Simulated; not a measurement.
# Yb, r2SCAN: a self-consistent calculation at fixed positions

Program: an electronic-structure code (development build), plane waves with its own PAW datasets. The cell is a known structure type with other elements put in, then strained and with its atoms displaced. It was generated, and needn't be a real material.

## Input

Lengths are in Å, energies in eV and positions fractional. Keys for the starting density, mixing and convergence are left out.

```yaml
crystal:
  lattice:
    - [-1.793252, 1.749601, 1.859744]
    - [1.804622, -1.73046, 1.851973]
    - [1.83786, 1.775068, -1.840603]
  atoms:
    - { symbol: Yb, position: [0.950825, 0.987111, 0.011206] }
kpoints:
  mp_grid: { grid: [7, 7, 7], shift: [0.5, 0.0, 0.5] }
magnetization:
  spin_polarized: false
scf:
  occupations: { method: gaussian, width: 0.0583 }
  lower_state_search: standard
hamiltonian:
  pseudopotentials: { kind: paw }
  xc: r2scan
basis:
  ecutwfc: 500
```

## Result

- Free energy: -13805.5165 eV per cell, -13805.5165 eV per atom (its zero depends on the PAW datasets)
- Energy extrapolated to zero smearing: -13805.5160 eV per cell
- Valence electrons: 24
- k-points at the start of the run: 172
- Spin: not polarised

Electrons near each atom are the smooth valence density's integral over a sphere (radii in Å: Yb 1.40). The spheres may overlap, only waves up to 11 Å⁻¹ are summed, and the values aren't ionic charges.

| Atom | Electrons |
|---|---|
| Yb 1 | 22.28 |

Long-wave Fourier components of the smooth valence density, as its integral over the cell times exp(-iG·r), in electrons:

| h k l | d, Å | Re | Im |
|---|---|---|---|
| 0 1 0 | 2.607 | 14.9 | 1.21 |
| 1 0 -1 | 2.592 | 13.8 | 5.52 |
| 1 0 0 | 2.569 | 14.1 | 4.50 |
| 0 0 1 | 2.564 | 14.8 | -1.04 |
| 0 1 -1 | 2.542 | 14.5 | 2.22 |
| 1 -1 0 | 2.501 | 14.2 | 3.28 |
| 1 1 -1 | 1.856 | 9.87 | 4.90 |
| 1 -1 -1 | 1.821 | 10.3 | 3.16 |
| 1 -1 1 | 1.762 | 10.2 | 1.62 |
| 1 1 0 | 1.512 | 7.47 | 3.07 |
| 0 1 1 | 1.501 | 7.97 | 0.08 |
| 1 1 -2 | 1.495 | 6.83 | 4.01 |
| 2 0 -1 | 1.493 | 6.09 | 5.01 |
| 1 0 -2 | 1.490 | 7.08 | 3.42 |

This state isn't known to be the ground state.
